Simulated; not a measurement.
# PbO6K8, a composed functional: a self-consistent calculation at fixed positions

Program: an electronic-structure code (development build), plane waves with its own PAW datasets. The cell is a known structure type with other elements put in, at an estimated volume. It was generated, and needn't be a real material.

## Input

Lengths are in Å, energies in eV and positions fractional. Keys for the starting density, mixing and convergence are left out.

```yaml
crystal:
  lattice:
    - [7.269451, 0.0, 0.0]
    - [-3.634726, 6.295531, 0.0]
    - [0.0, -4.197016, 6.832733]
  atoms:
    - { symbol: Pb, position: [0.0, 0.0, 0.0] }
    - { symbol: O, position: [0.3975, 0.154, 0.2505] }
    - { symbol: O, position: [0.0965, 0.494, 0.2505] }
    - { symbol: O, position: [0.7565, 0.853, 0.2505] }
    - { symbol: O, position: [0.6025, 0.846, 0.7495] }
    - { symbol: O, position: [0.9035, 0.506, 0.7495] }
    - { symbol: O, position: [0.2435, 0.147, 0.7495] }
    - { symbol: K, position: [0.3506, 0.7012, 0.0518] }
    - { symbol: K, position: [0.6494, 0.2988, 0.9482] }
    - { symbol: K, position: [0.4929, 0.5958, 0.3597] }
    - { symbol: K, position: [0.7639, 0.2568, 0.3597] }
    - { symbol: K, position: [0.1029, 0.8668, 0.3597] }
    - { symbol: K, position: [0.5071, 0.4042, 0.6403] }
    - { symbol: K, position: [0.2361, 0.7432, 0.6403] }
    - { symbol: K, position: [0.8971, 0.1332, 0.6403] }
kpoints:
  mp_grid: { grid: [3, 4, 3], shift: [0.0, 0.5, 0.0] }
magnetization:
  spin_polarized: false
scf:
  occupations: { method: fermi_dirac }
  lower_state_search: "off"
hamiltonian:
  pseudopotentials: { kind: paw }
  xc: { exchange: r2scan, correlation: pbesol }
basis:
  ecutwfc: 500
```

## Result

- Free energy: -27720.4494 eV per cell, -1848.0300 eV per atom (its zero depends on the PAW datasets)
- Energy extrapolated to zero smearing: -27720.2992 eV per cell
- Valence electrons: 122
- k-points at the start of the run: 18
- Spin: not polarised

Electrons near each atom are the smooth valence density's integral over a sphere (radii in Å: Pb 1.40, O 0.95, K 1.40). The spheres may overlap, only waves up to 11 Å⁻¹ are summed, and the values aren't ionic charges.

| Atom | Electrons |
|---|---|
| Pb 1 | 11.62 |
| O 2 | 5.53 |
| O 3 | 5.53 |
| O 4 | 5.53 |
| O 5 | 5.53 |
| O 6 | 5.53 |
| O 7 | 5.53 |
| K 8 | 7.86 |
| K 9 | 7.86 |
| K 10 | 7.96 |
| K 11 | 7.96 |
| K 12 | 7.96 |
| K 13 | 7.96 |
| K 14 | 7.96 |
| K 15 | 7.96 |

Long-wave Fourier components of the smooth valence density, as its integral over the cell times exp(-iG·r), in electrons:

| h k l | d, Å | Re | Im |
|---|---|---|---|
| 0 0 1 | 6.833 | -2.98 | 0.00 |
| 0 1 -1 | 6.018 | 1.73 | 0.00 |
| 1 0 0 | 6.018 | 1.73 | 0.00 |
| 1 -1 0 | 6.018 | 1.73 | 0.00 |
| 0 1 0 | 5.364 | 5.80 | 0.00 |
| 1 0 -1 | 5.364 | 5.80 | 0.00 |
| 1 -1 1 | 5.364 | 5.80 | 0.00 |
| 1 -1 -1 | 3.974 | 1.46 | 0.00 |
| 1 0 1 | 3.974 | 1.46 | 0.00 |
| 0 1 -2 | 3.974 | 1.46 | 0.00 |
| 1 -2 1 | 3.635 | -11.9 | 0.00 |
| 1 1 -1 | 3.635 | -11.9 | 0.00 |
| 2 -1 0 | 3.635 | -11.9 | 0.00 |
| 0 1 1 | 3.435 | 12.0 | 0.00 |

This state isn't known to be the ground state.
